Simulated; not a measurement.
# SeSm, PBE: a self-consistent calculation at fixed positions

Program: an electronic-structure code (development build), plane waves with its own PAW datasets. The cell is a crystal's, with a point defect. It was generated, and needn't be a real material.

## Input

Lengths are in Å, energies in eV and positions fractional. Keys for the starting density, mixing and convergence are left out.

```yaml
crystal:
  lattice:
    - [-0.001667, 3.154626, 3.168092]
    - [3.155002, 0.00987, 3.156554]
    - [3.15447, 3.142556, 0.010402]
  atoms:
    - { symbol: Se, position: [0.441857, 0.563364, 0.569009] }
    - { symbol: Sm, position: [0.95474, 0.104134, 0.985257] }
kpoints:
  mp_grid: { grid: [5, 5, 5], shift: [0.5, 0.5, 0.0] }
magnetization:
  spin_polarized: false
scf:
  occupations: { method: fermi_dirac }
  lower_state_search: "off"
hamiltonian:
  pseudopotentials: { kind: paw }
  xc: pbe
basis:
  ecutwfc: 420
```

## Result

- Free energy: -13712.7216 eV per cell, -6856.3608 eV per atom (its zero depends on the PAW datasets)
- Energy extrapolated to zero smearing: -13712.2870 eV per cell
- Valence electrons: 32
- k-points at the start of the run: 63
- Spin: not polarised

Electrons near each atom are the smooth valence density's integral over a sphere (radii in Å: Se 1.40, Sm 1.40). The spheres may overlap, only waves up to 11 Å⁻¹ are summed, and the values aren't ionic charges.

| Atom | Electrons |
|---|---|
| Se 1 | 15.06 |
| Sm 2 | 13.64 |

Long-wave Fourier components of the smooth valence density, as the integral over the cell of the density times exp(-iG·r), in electrons:

| h k l | d, Å | Re | Im |
|---|---|---|---|
| 1 0 0 | 3.650 | -1.61 | -1.51 |
| 1 1 1 | 3.647 | -1.09 | 2.71 |
| 0 1 0 | 3.632 | -3.17 | -1.49 |
| 0 0 1 | 3.631 | -0.91 | 6.11 |
| 1 1 0 | 3.157 | 19.8 | -3.67 |
| 0 1 1 | 3.156 | 15.3 | -13.2 |
| 1 0 1 | 3.144 | 19.7 | 2.57 |
| 2 1 1 | 2.235 | 14.8 | -0.83 |
| 1 0 -1 | 2.232 | 12.1 | 7.35 |
| 1 2 1 | 2.232 | 9.28 | -11.5 |
| 1 -1 0 | 2.228 | 9.85 | 10.9 |
| 1 1 2 | 2.226 | 11.4 | -7.86 |
| 0 1 -1 | 2.220 | 13.1 | -3.86 |
| 2 1 0 | 1.907 | -2.18 | -2.79 |

This state isn't known to be the ground state. Spin polarisation was switched off, and a magnetic state may lie much lower.
